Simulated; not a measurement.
# B2YIr3, a composed functional: a self-consistent calculation at fixed positions

Program: an electronic-structure code (development build), plane waves with its own PAW datasets. The cell is strained, with displaced atoms. It was generated, and needn't be a real material.

## Input

Lengths are in Å, energies in eV and positions fractional. Keys for the starting density, mixing and convergence are left out.

```yaml
crystal:
  lattice:
    - [2.775532, 4.790159, 0.017214]
    - [2.777129, -4.791083, -0.011421]
    - [0.017702, -0.009446, -3.149349]
  atoms:
    - { symbol: B, position: [0.348409, 0.662671, 0.997532] }
    - { symbol: B, position: [0.66339, 0.314024, 0.974495] }
    - { symbol: "Y", position: [0.018588, 0.994662, 0.004382] }
    - { symbol: Ir, position: [0.502399, 0.969705, 0.507242] }
    - { symbol: Ir, position: [0.039413, 0.514176, 0.476208] }
    - { symbol: Ir, position: [0.477716, 0.467552, 0.510815] }
kpoints:
  mp_grid: { grid: [2, 2, 3], shift: [0, 0, 0] }
magnetization:
  spin_polarized: false
scf:
  occupations: { method: fermi_dirac, width: 0.0165 }
hamiltonian:
  pseudopotentials: { kind: paw }
  xc: { exchange: pbesol, correlation: pbesol, exx: { coeff: 0.083 } }
basis:
  ecutwfc: 420
```

## Result

The hybrid ran on the mesh above. Its free energy and density were then corrected to a 4×4×6 mesh, by adding the change that a PBEsol run showed between the two meshes.

- Free energy: -39544.1225 eV per cell, -6590.6871 eV per atom (its zero depends on the PAW datasets)
- Valence electrons: 68
- k-points at the start of the run: 8
- Spin: not polarised

Electrons near each atom are the smooth valence density's integral over a sphere (radii in Å: B 1.15, Y 1.40, Ir 1.40). The spheres may overlap, only waves up to 11 Å⁻¹ are summed, and the values aren't ionic charges.

| Atom | Electrons |
|---|---|
| B 1 | 3.31 |
| B 2 | 2.85 |
| Y 3 | 8.88 |
| Ir 4 | 16.33 |
| Ir 5 | 16.28 |
| Ir 6 | 16.30 |

Long-wave Fourier components of the smooth valence density, as its integral over the cell times exp(-iG·r), in electrons:

| h k l | d, Å | Re | Im |
|---|---|---|---|
| 0 1 0 | 4.805 | -7.68 | 1.17 |
| 1 0 0 | 4.803 | -8.50 | -5.92 |
| 1 -1 0 | 4.791 | -7.55 | 3.13 |
| 0 0 1 | 3.149 | -22.6 | -0.25 |
| 1 1 0 | 2.776 | -2.23 | 4.20 |
| 1 -2 0 | 2.769 | -1.44 | 4.12 |
| 2 -1 0 | 2.768 | -1.94 | -0.63 |
| 0 1 1 | 2.642 | 12.3 | 0.36 |
| 1 -1 -1 | 2.639 | 11.3 | -4.33 |
| 1 0 1 | 2.635 | 11.7 | 0.18 |
| 1 0 -1 | 2.633 | 12.5 | 5.16 |
| 0 1 -1 | 2.626 | 11.5 | -1.43 |
| 1 -1 1 | 2.624 | 11.8 | -1.80 |
| 0 2 0 | 2.402 | 24.3 | 4.57 |

This state isn't known to be the ground state.
